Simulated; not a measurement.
# ClB, PBE: a self-consistent calculation at fixed positions

Program: an electronic-structure code (development build), plane waves with its own PAW datasets. The system is an isolated atom, molecule or cluster in a periodic box.

## Input

Lengths are in Å, energies in eV and positions fractional. Keys for the starting density, mixing and convergence are left out.

```yaml
crystal:
  lattice:
    - [10.578233, 0.0, 0.0]
    - [0.0, 10.884329, 0.0]
    - [0.0, 0.0, 12.035205]
  atoms:
    - { symbol: Cl, position: [0.029633, 0.90405, 0.341437] }
    - { symbol: B, position: [0.223331, 0.031568, 0.399502] }
kpoints:
  mp_grid: { grid: [1, 1, 1], shift: [0.0, 0.0, 0.0] }
magnetization:
  spin_polarized: false
scf:
  occupations: { method: fermi_dirac, width: 0.0106 }
  lower_state_search: "off"
hamiltonian:
  pseudopotentials: { kind: paw }
  xc: pbe
basis:
  ecutwfc: 420
```

## Result

- Free energy: -1230.9512 eV per cell, -615.4756 eV per atom (its zero depends on the PAW datasets)
- Energy extrapolated to zero smearing: -1230.9512 eV per cell
- Valence electrons: 10
- k-points at the start of the run: 1
- Spin: not polarised

Electrons near each atom are the smooth valence density's integral over a sphere (radii in Å: Cl 1.28, B 1.15). The spheres may overlap, only waves up to 11 Å⁻¹ are summed, and the values aren't ionic charges.

| Atom | Electrons |
|---|---|
| Cl 1 | 6.00 |
| B 2 | 1.76 |

Long-wave Fourier components of the smooth valence density, as its integral over the cell times exp(-iG·r), in electrons:

| h k l | d, Å | Re | Im |
|---|---|---|---|
| 0 0 1 | 12.035 | -5.84 | -7.33 |
| 0 1 0 | 10.884 | 8.13 | 3.39 |
| 1 0 0 | 10.578 | 7.15 | -3.73 |
| 0 1 1 | 8.073 | -1.98 | -7.53 |
| 0 1 -1 | 8.073 | -7.64 | 4.27 |
| 1 0 1 | 7.945 | -6.19 | -3.09 |
| 1 0 -1 | 7.945 | -1.40 | 8.15 |
| 1 1 0 | 7.586 | 5.87 | 0.33 |
| 1 -1 0 | 7.586 | 5.37 | -6.76 |
| 1 1 1 | 6.417 | -2.20 | -4.35 |
| 1 1 -1 | 6.417 | -3.80 | 5.11 |
| 1 -1 1 | 6.417 | -7.86 | -0.05 |
| 1 -1 -1 | 6.417 | 1.89 | 8.13 |
| 0 0 2 | 6.018 | -1.78 | 7.52 |

This state isn't known to be the ground state.
